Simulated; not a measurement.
# Yb2Ni4, PBE: a self-consistent calculation at fixed positions

Program: an electronic-structure code (development build), plane waves with its own PAW datasets. The cell is a known structure type with other elements put in, at an estimated volume. It was generated, and needn't be a real material.

## Input

Lengths are in Å, energies in eV and positions fractional. Keys for the starting density, mixing and convergence are left out.

```yaml
crystal:
  lattice:
    - [0.0, 3.543013, 3.543013]
    - [3.543013, 0.0, 3.543013]
    - [3.543013, 3.543013, 0.0]
  atoms:
    - { symbol: Yb, position: [0.0, 0.0, 0.0] }
    - { symbol: Yb, position: [0.25, 0.25, 0.25] }
    - { symbol: Ni, position: [0.625, 0.625, 0.625] }
    - { symbol: Ni, position: [0.125, 0.625, 0.625] }
    - { symbol: Ni, position: [0.625, 0.625, 0.125] }
    - { symbol: Ni, position: [0.625, 0.125, 0.625] }
kpoints:
  mp_grid: { grid: [5, 5, 5], shift: [0.0, 0.0, 0.0] }
magnetization:
  spin_polarized: false
scf:
  occupations: { method: fermi_dirac, width: 0.0363 }
  lower_state_search: "off"
hamiltonian:
  pseudopotentials: { kind: paw }
  xc: pbe
basis:
  ecutwfc: 420
```

## Result

- Free energy: -50950.8541 eV per cell, -8491.8090 eV per atom (its zero depends on the PAW datasets)
- Energy extrapolated to zero smearing: -50950.8285 eV per cell
- Valence electrons: 120
- k-points at the start of the run: 10
- Spin: not polarised

Electrons near each atom are the smooth valence density's integral over a sphere (radii in Å: Yb 1.40, Ni 1.38). The spheres may overlap, only waves up to 11 Å⁻¹ are summed, and the values aren't ionic charges.

| Atom | Electrons |
|---|---|
| Yb 1 | 22.13 |
| Yb 2 | 22.13 |
| Ni 3 | 17.78 |
| Ni 4 | 17.78 |
| Ni 5 | 17.78 |
| Ni 6 | 17.78 |

Long-wave Fourier components of the smooth valence density, as its integral over the cell times exp(-iG·r), in electrons:

| h k l | d, Å | Re | Im |
|---|---|---|---|
| 0 0 1 | 4.091 | -2.60 | 2.60 |
| 0 1 0 | 4.091 | -2.60 | 2.60 |
| 1 0 0 | 4.091 | -2.60 | 2.60 |
| 1 1 1 | 4.091 | -2.60 | -2.60 |
| 0 1 -1 | 2.505 | 29.0 | 0.00 |
| 1 0 -1 | 2.505 | 29.0 | 0.00 |
| 1 1 2 | 2.505 | 29.0 | 0.00 |
| 1 -1 0 | 2.505 | 29.0 | 0.00 |
| 1 2 1 | 2.505 | 29.0 | 0.00 |
| 2 1 1 | 2.505 | 29.0 | 0.00 |
| 0 1 2 | 2.136 | 28.3 | 28.3 |
| 0 2 1 | 2.136 | 28.3 | 28.3 |
| 1 0 2 | 2.136 | 28.3 | 28.3 |
| 1 1 -1 | 2.136 | 28.3 | -28.3 |

This state isn't known to be the ground state.
